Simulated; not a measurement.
# LaIn3Zr, a composed functional: a self-consistent calculation at fixed positions

Program: an electronic-structure code (development build), plane waves with its own PAW datasets. The cell is a known structure type with other elements put in, at an estimated volume, with no exact symmetry. It was generated, and needn't be a real material.

## Input

Lengths are in Å, energies in eV and positions fractional. Keys for the starting density, mixing and convergence are left out.

```yaml
crystal:
  lattice:
    - [-0.10932852, 4.72099933, 0.05274624]
    - [4.74768699, -0.10932852, 0.04595669]
    - [2.25729729, 2.23481119, -6.45911816]
  atoms:
    - { symbol: La, position: [0.961111, 0.014196, 0.027231] }
    - { symbol: In, position: [0.6385, 0.606654, 0.778277] }
    - { symbol: In, position: [0.416823, 0.407616, 0.190493] }
    - { symbol: In, position: [0.750013, 0.250443, 0.514442] }
    - { symbol: Zr, position: [0.216007, 0.781212, 0.491818] }
kpoints:
  mp_grid: { grid: [2, 2, 2], shift: [0, 0, 0] }
magnetization:
  spin_polarized: false
scf:
  occupations: { method: cold, width: 0.0791 }
hamiltonian:
  pseudopotentials: { kind: paw }
  xc:
    exchange: hjs_pbesol
    correlation: pbesol
    exx: { coeff: 0.301, omega: 0.183 }
basis:
  ecutwfc: 420
```

## Result

The hybrid ran on the mesh above. Its free energy and density were then corrected to a 4×4×3 mesh, by adding the change that a PBEsol run showed between the two meshes.

- Free energy: -27007.7278 eV per cell, -5401.5456 eV per atom (its zero depends on the PAW datasets)
- Valence electrons: 62
- k-points at the start of the run: 8
- Spin: not polarised

Electrons near each atom are the smooth valence density's integral over a sphere (radii in Å: La 1.40, In 1.40, Zr 1.40). The spheres may overlap, only waves up to 11 Å⁻¹ are summed, and the values aren't ionic charges.

| Atom | Electrons |
|---|---|
| La 1 | 8.03 |
| In 2 | 11.65 |
| In 3 | 11.60 |
| In 4 | 11.45 |
| Zr 5 | 9.79 |

Long-wave Fourier components of the smooth valence density, as its integral over the cell times exp(-iG·r), in electrons:

| h k l | d, Å | Re | Im |
|---|---|---|---|
| 0 0 1 | 6.506 | -6.83 | -0.35 |
| 0 1 0 | 4.485 | -7.99 | -1.54 |
| 1 0 0 | 4.467 | -6.91 | 5.92 |
| 0 1 1 | 4.428 | -9.54 | -0.93 |
| 1 0 1 | 4.402 | -13.0 | -0.07 |
| 1 -1 0 | 3.425 | 6.64 | -3.33 |
| 1 1 1 | 3.269 | 6.14 | -1.74 |
| 0 0 2 | 3.253 | 4.72 | -5.02 |
| 0 1 -1 | 3.233 | 7.58 | 1.65 |
| 1 0 -1 | 3.229 | 10.0 | -1.99 |
| 0 1 2 | 3.170 | 8.99 | -2.66 |
| 1 0 2 | 3.157 | 12.6 | 1.79 |
| 1 -1 -1 | 3.033 | 19.5 | 3.99 |
| 1 -1 1 | 3.028 | 21.9 | 2.45 |

This state isn't known to be the ground state.
